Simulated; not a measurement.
# O8As2Dy2, a composed functional: a self-consistent calculation at fixed positions

Program: an electronic-structure code (development build), plane waves with its own PAW datasets. The cell matches entry 1530308 of the Crystallography Open Database, at 1.036 times its volume per atom.

## Input

Lengths are in Å, energies in eV and positions fractional. Keys for the starting density, mixing and convergence are left out.

```yaml
crystal:
  lattice:
    - [-3.57323834, 3.57323834, 3.18925308]
    - [3.57323834, -3.57323834, 3.18925308]
    - [3.57323834, 3.57323834, -3.18925308]
  atoms:
    - { symbol: O, position: [0.508, 0.327, 0.181] }
    - { symbol: O, position: [0.077, 0.396, 0.319] }
    - { symbol: O, position: [0.146, 0.327, 0.819] }
    - { symbol: O, position: [0.077, 0.758, 0.681] }
    - { symbol: O, position: [0.242, 0.923, 0.319] }
    - { symbol: O, position: [0.673, 0.492, 0.819] }
    - { symbol: O, position: [0.604, 0.923, 0.681] }
    - { symbol: O, position: [0.673, 0.854, 0.181] }
    - { symbol: As, position: [0.5, 0.5, 0.0] }
    - { symbol: As, position: [0.25, 0.75, 0.5] }
    - { symbol: Dy, position: [0.0, 0.0, 0.0] }
    - { symbol: Dy, position: [0.75, 0.25, 0.5] }
kpoints:
  mp_grid: { grid: [4, 4, 4], shift: [0.0, 0.0, 0.0] }
magnetization:
  spin_polarized: false
scf:
  occupations: { method: gaussian, width: 0.0529 }
hamiltonian:
  pseudopotentials: { kind: paw }
  xc:
    exchange: { pbe: { weight: 1.0, kappa: 1.299, mu: 0.1787 } }
    correlation: pbe
basis:
  ecutwfc: 420
```

## Result

- Free energy: -35317.8701 eV per cell, -2943.1558 eV per atom (its zero depends on the PAW datasets)
- Energy extrapolated to zero smearing: -35317.7895 eV per cell
- Valence electrons: 118
- k-points at the start of the run: 13
- Spin: not polarised

Electrons near each atom are the smooth valence density's integral over a sphere (radii in Å: O 0.95, As 1.40, Dy 1.40). The spheres may overlap, only waves up to 11 Å⁻¹ are summed, and the values aren't ionic charges.

| Atom | Electrons |
|---|---|
| O 1 | 5.78 |
| O 2 | 5.78 |
| O 3 | 5.78 |
| O 4 | 5.78 |
| O 5 | 5.78 |
| O 6 | 5.78 |
| O 7 | 5.78 |
| O 8 | 5.78 |
| As 9 | 16.68 |
| As 10 | 16.68 |
| Dy 11 | 17.81 |
| Dy 12 | 17.81 |

Long-wave Fourier components of the smooth valence density, as its integral over the cell times exp(-iG·r), in electrons:

| h k l | d, Å | Re | Im |
|---|---|---|---|
| 0 1 0 | 4.759 | 2.23 | -2.23 |
| 0 1 -1 | 4.759 | 2.23 | 2.23 |
| 1 0 0 | 4.759 | 2.23 | 2.23 |
| 1 0 -1 | 4.759 | 2.23 | -2.23 |
| 1 -1 1 | 3.573 | 56.5 | 0.00 |
| 1 -1 -1 | 3.573 | 56.5 | 0.00 |
| 0 1 1 | 2.857 | -4.61 | -4.61 |
| 0 1 -2 | 2.857 | -4.61 | 4.61 |
| 1 0 1 | 2.857 | -4.61 | 4.61 |
| 1 0 -2 | 2.857 | -4.61 | -4.61 |
| 1 -2 0 | 2.857 | -4.61 | 4.61 |
| 1 -2 1 | 2.857 | -4.61 | -4.61 |
| 2 -1 0 | 2.857 | -4.61 | 4.61 |
| 2 -1 -1 | 2.857 | -4.61 | -4.61 |

This state isn't known to be the ground state.
